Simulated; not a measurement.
# Ta8S15, PBE: a self-consistent calculation at fixed positions

Program: an electronic-structure code (development build), plane waves with its own PAW datasets. The cell is a crystal's, with a point defect. It was generated, and needn't be a real material.

## Input

Lengths are in Å, energies in eV and positions fractional. Keys for the starting density, mixing and convergence are left out.

```yaml
crystal:
  lattice:
    - [1.7577, 2.908134, -5.778111]
    - [-3.352295, 5.824715, 0.050803]
    - [8.412902, 2.982234, 5.707437]
  atoms:
    - { symbol: Ta, position: [0.001154, 0.020435, 0.003904] }
    - { symbol: Ta, position: [0.007502, 0.495453, 0.996107] }
    - { symbol: Ta, position: [0.248516, 0.258918, 0.255281] }
    - { symbol: Ta, position: [0.254557, 0.736734, 0.247408] }
    - { symbol: Ta, position: [0.508887, 0.996453, 0.496834] }
    - { symbol: Ta, position: [0.496013, 0.525691, 0.50359] }
    - { symbol: Ta, position: [0.738279, 0.252044, 0.742517] }
    - { symbol: Ta, position: [0.760955, 0.736465, 0.753067] }
    - { symbol: S, position: [0.14213, 0.570227, 0.405387] }
    - { symbol: S, position: [0.403649, 0.319925, 0.643637] }
    - { symbol: S, position: [0.37862, 0.802544, 0.64623] }
    - { symbol: S, position: [0.647795, 0.070249, 0.895118] }
    - { symbol: S, position: [0.660434, 0.576403, 0.89768] }
    - { symbol: S, position: [0.905096, 0.304736, 0.148017] }
    - { symbol: S, position: [0.873884, 0.810514, 0.136669] }
    - { symbol: S, position: [0.090628, 0.182276, 0.853864] }
    - { symbol: S, position: [0.113102, 0.67893, 0.853071] }
    - { symbol: S, position: [0.343314, 0.462669, 0.109551] }
    - { symbol: S, position: [0.339083, 0.964581, 0.097827] }
    - { symbol: S, position: [0.601794, 0.188245, 0.351284] }
    - { symbol: S, position: [0.603587, 0.688457, 0.358176] }
    - { symbol: S, position: [0.86417, 0.44288, 0.606022] }
    - { symbol: S, position: [0.866815, 0.940131, 0.6109] }
kpoints:
  mp_grid: { grid: [3, 3, 2], shift: [0.0, 0.0, 0.0] }
magnetization:
  spin_polarized: false
scf:
  occupations: { method: methfessel_paxton, width: 0.1083 }
  lower_state_search: "off"
hamiltonian:
  pseudopotentials: { kind: paw }
  xc: pbe
total_charge: 1
basis:
  ecutwfc: 420
```

## Result

- Free energy: -93017.9347 eV per cell, -4044.2580 eV per atom (its zero depends on the PAW datasets)
- Energy extrapolated to zero smearing: -93017.9348 eV per cell
- Valence electrons: 193
- k-points at the start of the run: 10
- Spin: not polarised

Electrons near each atom are the smooth valence density's integral over a sphere (radii in Å: Ta 1.40, S 1.32). The spheres may overlap, only waves up to 11 Å⁻¹ are summed, and the values aren't ionic charges.

| Atom | Electrons |
|---|---|
| Ta 1 | 11.55 |
| Ta 2 | 11.50 |
| Ta 3 | 11.29 |
| Ta 4 | 11.33 |
| Ta 5 | 11.21 |
| Ta 6 | 11.53 |
| Ta 7 | 11.47 |
| Ta 8 | 11.46 |
| S 9 | 5.50 |
| S 10 | 5.58 |
| S 11 | 5.49 |
| S 12 | 5.51 |
| S 13 | 5.63 |
| S 14 | 5.62 |
| S 15 | 5.41 |
| S 16 | 5.64 |
| S 17 | 5.50 |
| S 18 | 5.71 |
| S 19 | 5.55 |
| S 20 | 5.49 |
| S 21 | 5.63 |
| S 22 | 5.53 |
| S 23 | 5.49 |

Long-wave Fourier components of the smooth valence density, as its integral over the cell times exp(-iG·r), in electrons:

| h k l | d, Å | Re | Im |
|---|---|---|---|
| 0 0 1 | 10.422 | 3.99 | 4.10 |
| 0 1 0 | 6.479 | -7.42 | 2.67 |
| 1 0 0 | 6.475 | -1.64 | 3.25 |
| 0 1 -1 | 5.826 | 3.98 | -5.75 |
| 1 0 -1 | 5.772 | 83.7 | -5.95 |
| 1 0 1 | 5.263 | 4.83 | -0.13 |
| 0 1 1 | 5.227 | 4.35 | -2.08 |
| 0 0 2 | 5.211 | -0.50 | -5.00 |
| 1 1 0 | 5.197 | -0.81 | 3.64 |
| 1 1 -1 | 5.024 | -3.27 | -6.02 |
| 1 1 1 | 4.350 | 1.98 | -2.03 |
| 0 1 -2 | 4.323 | 3.03 | 4.83 |
| 1 0 -2 | 4.280 | 3.30 | 3.07 |
| 1 -1 0 | 4.141 | -3.54 | 6.00 |

This state isn't known to be the ground state.
